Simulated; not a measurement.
# Sb2P2O10, PBE: a self-consistent calculation at fixed positions

Program: an electronic-structure code (development build), plane waves with its own PAW datasets. The cell is a slab in vacuum. It was generated, and needn't be a real material.

## Input

Lengths are in Å, energies in eV and positions fractional. Keys for the starting density, mixing and convergence are left out.

```yaml
crystal:
  lattice:
    - [5.438254, 0.0, 0.0]
    - [-1.770124, 7.020782, 0.0]
    - [0.0, 0.0, 13.838773]
  atoms:
    - { symbol: Sb, position: [0.142059, 0.129554, 0.174337] }
    - { symbol: Sb, position: [0.155326, 0.65283, 0.175483] }
    - { symbol: P, position: [0.707869, 0.802067, 0.063785] }
    - { symbol: P, position: [0.576877, 0.481504, 0.28999] }
    - { symbol: O, position: [0.35568, 0.599253, 0.289166] }
    - { symbol: O, position: [0.495517, 0.30179, 0.219146] }
    - { symbol: O, position: [0.921924, 0.681406, 0.064328] }
    - { symbol: O, position: [0.786632, 0.972513, 0.126241] }
    - { symbol: O, position: [0.434228, 0.661659, 0.086266] }
    - { symbol: O, position: [0.992314, 0.151292, 0.307312] }
    - { symbol: O, position: [0.842068, 0.60925, 0.266022] }
    - { symbol: O, position: [0.297626, 0.125902, 0.044101] }
    - { symbol: O, position: [0.238197, 0.914906, 0.210598] }
    - { symbol: O, position: [0.023695, 0.355498, 0.144313] }
kpoints:
  mp_grid: { grid: [4, 3, 1], shift: [0.5, 0.5, 0.0] }
magnetization:
  spin_polarized: false
scf:
  occupations: { method: fermi_dirac }
  lower_state_search: "off"
hamiltonian:
  pseudopotentials: { kind: paw }
  xc: pbe
basis:
  ecutwfc: 420
```

## Result

- Free energy: -20142.8119 eV per cell, -1438.7723 eV per atom (its zero depends on the PAW datasets)
- Energy extrapolated to zero smearing: -20142.6337 eV per cell
- Valence electrons: 100
- k-points at the start of the run: 6
- Spin: not polarised

Electrons near each atom are the smooth valence density's integral over a sphere (radii in Å: Sb 1.40, P 1.39, O 0.95). The spheres may overlap, only waves up to 11 Å⁻¹ are summed, and the values aren't ionic charges.

| Atom | Electrons |
|---|---|
| Sb 1 | 13.93 |
| Sb 2 | 13.70 |
| P 3 | 7.72 |
| P 4 | 7.32 |
| O 5 | 5.79 |
| O 6 | 5.76 |
| O 7 | 5.79 |
| O 8 | 5.91 |
| O 9 | 5.84 |
| O 10 | 5.38 |
| O 11 | 5.85 |
| O 12 | 5.42 |
| O 13 | 5.85 |
| O 14 | 5.62 |

Long-wave Fourier components of the smooth valence density, as the integral over the cell of the density times exp(-iG·r), in electrons:

| h k l | d, Å | Re | Im |
|---|---|---|---|
| 0 0 1 | 13.839 | 38.8 | -76.7 |
| 0 1 0 | 7.021 | -2.88 | 6.38 |
| 0 0 2 | 6.919 | -31.1 | -42.5 |
| 0 1 1 | 6.261 | 7.17 | 11.2 |
| 0 1 -1 | 6.261 | 2.21 | 1.98 |
| 1 0 0 | 5.273 | 15.4 | -20.0 |
| 0 1 2 | 4.928 | 12.2 | -1.27 |
| 0 1 -2 | 4.928 | 1.32 | 9.86 |
| 1 0 1 | 4.928 | -10.6 | -21.5 |
| 1 0 -1 | 4.928 | 23.8 | 4.89 |
| 1 -1 0 | 4.820 | 11.1 | -1.25 |
| 0 0 3 | 4.613 | -19.3 | 2.70 |
| 1 -1 1 | 4.552 | 3.00 | -8.34 |
| 1 -1 -1 | 4.552 | 3.94 | 4.96 |

This state isn't known to be the ground state.
